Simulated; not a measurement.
# AuZn2Cu, a composed functional: a self-consistent calculation at fixed positions

Program: an electronic-structure code (development build), plane waves with its own PAW datasets. The cell is strained, with displaced atoms. It was generated, and needn't be a real material.

## Input

Lengths are in Å, energies in eV and positions fractional. Keys for the starting density, mixing and convergence are left out.

```yaml
crystal:
  lattice:
    - [-0.014921, 2.964857, 2.96765]
    - [2.961804, -0.00405, 2.956779]
    - [2.963931, 2.956113, -0.006178]
  atoms:
    - { symbol: Au, position: [0.965294, 0.025818, 0.02528] }
    - { symbol: Zn, position: [0.270007, 0.256203, 0.219303] }
    - { symbol: Zn, position: [0.767641, 0.747918, 0.739173] }
    - { symbol: Cu, position: [0.470829, 0.508634, 0.515774] }
kpoints:
  mp_grid: { grid: [3, 3, 3], shift: [0, 0, 0] }
magnetization:
  spin_polarized: false
scf:
  occupations: { method: cold, width: 0.0168 }
hamiltonian:
  pseudopotentials: { kind: paw }
  xc: { exchange: pbesol, correlation: pbesol, exx: { coeff: 0.132 } }
basis:
  ecutwfc: 420
```

## Result

The hybrid ran on the mesh above. Its free energy and density were then corrected to a 5×5×5 mesh, by adding the change that a PBEsol run showed between the two meshes.

- Free energy: -26195.3539 eV per cell, -6548.8385 eV per atom (its zero depends on the PAW datasets)
- Valence electrons: 62
- k-points at the start of the run: 14
- Spin: not polarised

Electrons near each atom are the smooth valence density's integral over a sphere (radii in Å: Au 1.40, Zn 1.40, Cu 1.40). The spheres may overlap, only waves up to 11 Å⁻¹ are summed, and the values aren't ionic charges.

| Atom | Electrons |
|---|---|
| Au 1 | 18.22 |
| Zn 2 | 11.79 |
| Zn 3 | 11.78 |
| Cu 4 | 18.88 |

Long-wave Fourier components of the smooth valence density, as its integral over the cell times exp(-iG·r), in electrons:

| h k l | d, Å | Re | Im |
|---|---|---|---|
| 1 0 0 | 3.438 | -2.58 | 0.02 |
| 0 0 1 | 3.425 | -1.38 | -0.38 |
| 0 1 0 | 3.421 | -3.04 | -1.26 |
| 1 1 1 | 3.415 | -3.01 | -1.80 |
| 0 1 1 | 2.970 | 8.69 | -7.91 |
| 1 1 0 | 2.965 | 9.34 | 4.75 |
| 1 0 1 | 2.962 | 9.27 | 1.71 |
| 1 0 -1 | 2.105 | 31.2 | 2.83 |
| 1 -1 0 | 2.102 | 31.7 | 4.20 |
| 2 1 1 | 2.097 | 32.2 | 1.80 |
| 0 1 -1 | 2.094 | 32.3 | -1.38 |
| 1 1 2 | 2.093 | 32.1 | -1.06 |
| 1 2 1 | 2.092 | 32.3 | -2.44 |
| 1 -1 -1 | 1.796 | -4.41 | -0.61 |

This state isn't known to be the ground state.
